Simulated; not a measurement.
# Sb2Mn2Ho, PBE: a self-consistent calculation at fixed positions

Program: an electronic-structure code (development build), plane waves with its own PAW datasets. The cell is a known structure type with other elements put in, then strained and with its atoms displaced. It was generated, and needn't be a real material.

## Input

Lengths are in Å, energies in eV and positions fractional. Keys for the starting density, mixing and convergence are left out.

```yaml
crystal:
  lattice:
    - [-0.034659, 4.144865, -0.017974]
    - [4.293651, -0.034659, -0.017248]
    - [2.152583, 2.079161, -5.808099]
  atoms:
    - { symbol: Sb, position: [0.273621, 0.432291, 0.253903] }
    - { symbol: Sb, position: [0.585424, 0.583849, 0.767365] }
    - { symbol: Mn, position: [0.750121, 0.268621, 0.483925] }
    - { symbol: Mn, position: [0.223262, 0.726162, 0.487439] }
    - { symbol: Ho, position: [0.010204, 0.972479, 0.999315] }
kpoints:
  mp_grid: { grid: [5, 5, 3], shift: [0.5, 0.0, 0.0] }
magnetization:
  spin_polarized: false
scf:
  occupations: { method: fermi_dirac }
  lower_state_search: "off"
hamiltonian:
  pseudopotentials: { kind: paw }
  xc: pbe
basis:
  ecutwfc: 420
```

## Result

- Free energy: -32081.8697 eV per cell, -6416.3739 eV per atom (its zero depends on the PAW datasets)
- Energy extrapolated to zero smearing: -32081.4089 eV per cell
- Valence electrons: 81
- k-points at the start of the run: 38
- Spin: not polarised

Electrons near each atom are the smooth valence density's integral over a sphere (radii in Å: Sb 1.40, Mn 1.40, Ho 1.40). The spheres may overlap, only waves up to 11 Å⁻¹ are summed, and the values aren't ionic charges.

| Atom | Electrons |
|---|---|
| Sb 1 | 13.74 |
| Sb 2 | 13.34 |
| Mn 3 | 14.80 |
| Mn 4 | 14.69 |
| Ho 5 | 18.97 |

Long-wave Fourier components of the smooth valence density, as its integral over the cell times exp(-iG·r), in electrons:

| h k l | d, Å | Re | Im |
|---|---|---|---|
| 0 0 1 | 5.790 | -7.62 | -2.44 |
| 0 1 1 | 4.036 | 8.07 | 4.44 |
| 0 1 0 | 4.015 | -6.79 | 3.70 |
| 1 0 1 | 3.913 | -2.95 | -8.01 |
| 1 0 0 | 3.891 | 7.06 | -5.97 |
| 1 -1 0 | 3.007 | 6.07 | 2.80 |
| 1 1 1 | 2.957 | 10.1 | 3.31 |
| 0 0 2 | 2.895 | 16.1 | 6.11 |
| 0 1 2 | 2.882 | 25.0 | -0.77 |
| 0 1 -1 | 2.859 | 23.1 | 2.12 |
| 1 0 2 | 2.837 | 22.1 | 2.09 |
| 1 0 -1 | 2.813 | 22.7 | 5.75 |
| 1 -1 1 | 2.669 | 38.7 | 3.57 |
| 1 -1 -1 | 2.668 | 25.2 | -7.32 |

This state isn't known to be the ground state.
